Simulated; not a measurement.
# Al2As4Yb4, PBE: a self-consistent calculation at fixed positions

Program: an electronic-structure code (development build), plane waves with its own PAW datasets. The cell is a known structure type with other elements put in, then strained and with its atoms displaced. It was generated, and needn't be a real material.

## Input

Lengths are in Å, energies in eV and positions fractional. Keys for the starting density, mixing and convergence are left out.

```yaml
crystal:
  lattice:
    - [6.896247, -0.134464, -0.033738]
    - [-0.134464, 6.812105, 0.069638]
    - [-0.021076, 0.043502, 4.412932]
  atoms:
    - { symbol: Al, position: [0.02614, 0.001205, 0.953044] }
    - { symbol: Al, position: [0.52611, 0.456835, 0.026076] }
    - { symbol: As, position: [0.420856, 0.884379, 0.027163] }
    - { symbol: As, position: [0.120218, 0.395382, 0.94383] }
    - { symbol: As, position: [0.637775, 0.120945, 0.023062] }
    - { symbol: As, position: [0.878748, 0.618456, 0.907124] }
    - { symbol: Yb, position: [0.189533, 0.67664, 0.512674] }
    - { symbol: Yb, position: [0.31639, 0.145749, 0.507523] }
    - { symbol: Yb, position: [0.800359, 0.328745, 0.472739] }
    - { symbol: Yb, position: [0.678055, 0.82474, 0.492963] }
kpoints:
  mp_grid: { grid: [3, 3, 4], shift: [0.5, 0.0, 0.5] }
magnetization:
  spin_polarized: false
scf:
  occupations: { method: fermi_dirac }
  lower_state_search: "off"
hamiltonian:
  pseudopotentials: { kind: paw }
  xc: pbe
basis:
  ecutwfc: 420
```

## Result

- Free energy: -75684.3790 eV per cell, -7568.4379 eV per atom (its zero depends on the PAW datasets)
- Energy extrapolated to zero smearing: -75684.2432 eV per cell
- Valence electrons: 162
- k-points at the start of the run: 18
- Spin: not polarised

Electrons near each atom are the smooth valence density's integral over a sphere (radii in Å: Al 1.40, As 1.40, Yb 1.40). The spheres may overlap, only waves up to 11 Å⁻¹ are summed, and the values aren't ionic charges.

| Atom | Electrons |
|---|---|
| Al 1 | 1.97 |
| Al 2 | 2.09 |
| As 3 | 14.51 |
| As 4 | 14.33 |
| As 5 | 14.61 |
| As 6 | 14.41 |
| Yb 7 | 22.17 |
| Yb 8 | 22.15 |
| Yb 9 | 22.22 |
| Yb 10 | 22.21 |

Long-wave Fourier components of the smooth valence density, as its integral over the cell times exp(-iG·r), in electrons:

| h k l | d, Å | Re | Im |
|---|---|---|---|
| 1 0 0 | 6.892 | -4.56 | 4.15 |
| 0 1 0 | 6.807 | 2.44 | 2.47 |
| 1 -1 0 | 4.941 | -43.0 | -0.53 |
| 1 1 0 | 4.751 | -37.8 | -2.40 |
| 0 0 1 | 4.412 | -29.8 | 5.61 |
| 0 1 1 | 3.736 | -6.09 | -11.9 |
| 1 0 -1 | 3.731 | -4.20 | -7.75 |
| 1 0 1 | 3.701 | 5.18 | 12.7 |
| 0 1 -1 | 3.669 | 2.75 | 5.97 |
| 2 0 0 | 3.446 | -43.0 | -4.77 |
| 0 2 0 | 3.404 | -28.2 | -2.03 |
| 1 -1 -1 | 3.326 | -9.87 | 3.27 |
| 1 -1 1 | 3.257 | -2.87 | 11.0 |
| 1 1 1 | 3.245 | -13.0 | -5.39 |

This state isn't known to be the ground state.
